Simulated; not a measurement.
# NH3, a composed functional: a self-consistent calculation at fixed positions

Program: an electronic-structure code (development build), plane waves with its own PAW datasets. The system is an isolated atom, molecule or cluster in a periodic box.

## Input

Lengths are in Å, energies in eV and positions fractional. Keys for the starting density, mixing and convergence are left out.

```yaml
crystal:
  lattice:
    - [11.641148, 0.0, 0.0]
    - [0.0, 12.411377, 0.0]
    - [0.0, 0.0, 12.635243]
  atoms:
    - { symbol: "N", position: [0.473623992, 0.474855607, 0.503770495] }
    - { symbol: H, position: [0.507028206, 0.444231703, 0.436361001] }
    - { symbol: H, position: [0.487930222, 0.555768297, 0.497427803] }
    - { symbol: H, position: [0.526376008, 0.451174528, 0.563638999] }
kpoints:
  mp_grid: { grid: [1, 1, 1], shift: [0.0, 0.0, 0.0] }
magnetization:
  spin_polarized: false
scf:
  occupations: { method: fermi_dirac }
  lower_state_search: "off"
hamiltonian:
  pseudopotentials: { kind: paw }
  xc: { exchange: r2scan, correlation: pbesol }
basis:
  ecutwfc: 500
```

## Result

- Free energy: -435.3671 eV per cell, -108.8418 eV per atom (its zero depends on the PAW datasets)
- Energy extrapolated to zero smearing: -435.3671 eV per cell
- Valence electrons: 8
- k-points at the start of the run: 1
- Spin: not polarised

Electrons near each atom are the smooth valence density's integral over a sphere (radii in Å: N 1.02, H 0.66). The spheres may overlap, only waves up to 11 Å⁻¹ are summed, and the values aren't ionic charges.

| Atom | Electrons |
|---|---|
| N 1 | 5.47 |
| H 2 | 0.98 |
| H 3 | 0.97 |
| H 4 | 0.97 |

Long-wave Fourier components of the smooth valence density, as its integral over the cell times exp(-iG·r), in electrons:

| h k l | d, Å | Re | Im |
|---|---|---|---|
| 0 0 1 | 12.635 | -7.69 | 0.12 |
| 0 1 0 | 12.411 | -7.60 | -1.10 |
| 1 0 0 | 11.641 | -7.64 | -0.83 |
| 0 1 1 | 8.854 | 7.32 | 0.92 |
| 0 1 -1 | 8.854 | 7.29 | 1.16 |
| 1 0 1 | 8.561 | 7.34 | 0.71 |
| 1 0 -1 | 8.561 | 7.34 | 0.93 |
| 1 1 0 | 8.491 | 7.17 | 1.85 |
| 1 -1 0 | 8.491 | 7.35 | -0.25 |
| 1 1 1 | 7.047 | -6.90 | -1.66 |
| 1 1 -1 | 7.047 | -6.87 | -1.89 |
| 1 -1 1 | 7.047 | -7.06 | 0.31 |
| 1 -1 -1 | 7.047 | -7.09 | 0.10 |
| 0 0 2 | 6.318 | 6.83 | -0.23 |

This state isn't known to be the ground state.
